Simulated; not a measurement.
# Al2Si2Na2, r2SCAN: a self-consistent calculation at fixed positions

Program: an electronic-structure code (development build), plane waves with its own PAW datasets. The cell is strained, with displaced atoms. It was generated, and needn't be a real material.

## Input

Lengths are in Å, energies in eV and positions fractional. Keys for the starting density, mixing and convergence are left out.

```yaml
crystal:
  lattice:
    - [4.209412, 0.014807, 0.033141]
    - [0.014807, 4.194126, -0.04699]
    - [0.059141, -0.083854, 7.408983]
  atoms:
    - { symbol: Al, position: [0.721051, 0.255057, 0.994209] }
    - { symbol: Al, position: [0.224024, 0.742515, 0.954123] }
    - { symbol: Si, position: [0.204267, 0.260862, 0.220298] }
    - { symbol: Si, position: [0.714818, 0.781048, 0.755065] }
    - { symbol: Na, position: [0.243018, 0.263432, 0.654244] }
    - { symbol: Na, position: [0.774464, 0.778994, 0.408418] }
kpoints:
  mp_grid: { grid: [4, 4, 3], shift: [0.0, 0.5, 0.5] }
magnetization:
  spin_polarized: false
scf:
  occupations: { method: fermi_dirac }
  lower_state_search: "off"
hamiltonian:
  pseudopotentials: { kind: paw }
  xc: r2scan
basis:
  ecutwfc: 500
```

## Result

- Free energy: -5335.9920 eV per cell, -889.3320 eV per atom (its zero depends on the PAW datasets)
- Energy extrapolated to zero smearing: -5335.9710 eV per cell
- Valence electrons: 32
- k-points at the start of the run: 24
- Spin: not polarised

Electrons near each atom are the smooth valence density's integral over a sphere (radii in Å: Al 1.40, Si 1.40, Na 1.40). The spheres may overlap, only waves up to 11 Å⁻¹ are summed, and the values aren't ionic charges.

| Atom | Electrons |
|---|---|
| Al 1 | 1.95 |
| Al 2 | 1.98 |
| Si 3 | 3.08 |
| Si 4 | 3.33 |
| Na 5 | 8.31 |
| Na 6 | 8.31 |

Long-wave Fourier components of the smooth valence density, as the integral over the cell of the density times exp(-iG·r), in electrons:

| h k l | d, Å | Re | Im |
|---|---|---|---|
| 0 0 1 | 7.407 | -6.51 | 3.13 |
| 1 0 0 | 4.209 | 1.59 | -0.02 |
| 0 1 0 | 4.193 | 0.90 | -0.08 |
| 0 0 2 | 3.703 | -1.43 | -0.14 |
| 0 1 -1 | 3.685 | -6.78 | -1.46 |
| 1 0 1 | 3.685 | 5.48 | -3.37 |
| 1 0 -1 | 3.635 | -7.59 | -0.94 |
| 0 1 1 | 3.614 | 5.24 | -2.93 |
| 1 1 0 | 2.982 | -14.1 | 2.37 |
| 1 -1 0 | 2.960 | 14.2 | 1.70 |
| 0 1 -2 | 2.808 | 12.9 | 3.14 |
| 1 0 2 | 2.803 | -11.8 | 5.40 |
| 1 -1 1 | 2.775 | -10.1 | 1.02 |
| 1 1 -1 | 2.770 | 8.41 | 0.12 |

This state isn't known to be the ground state.
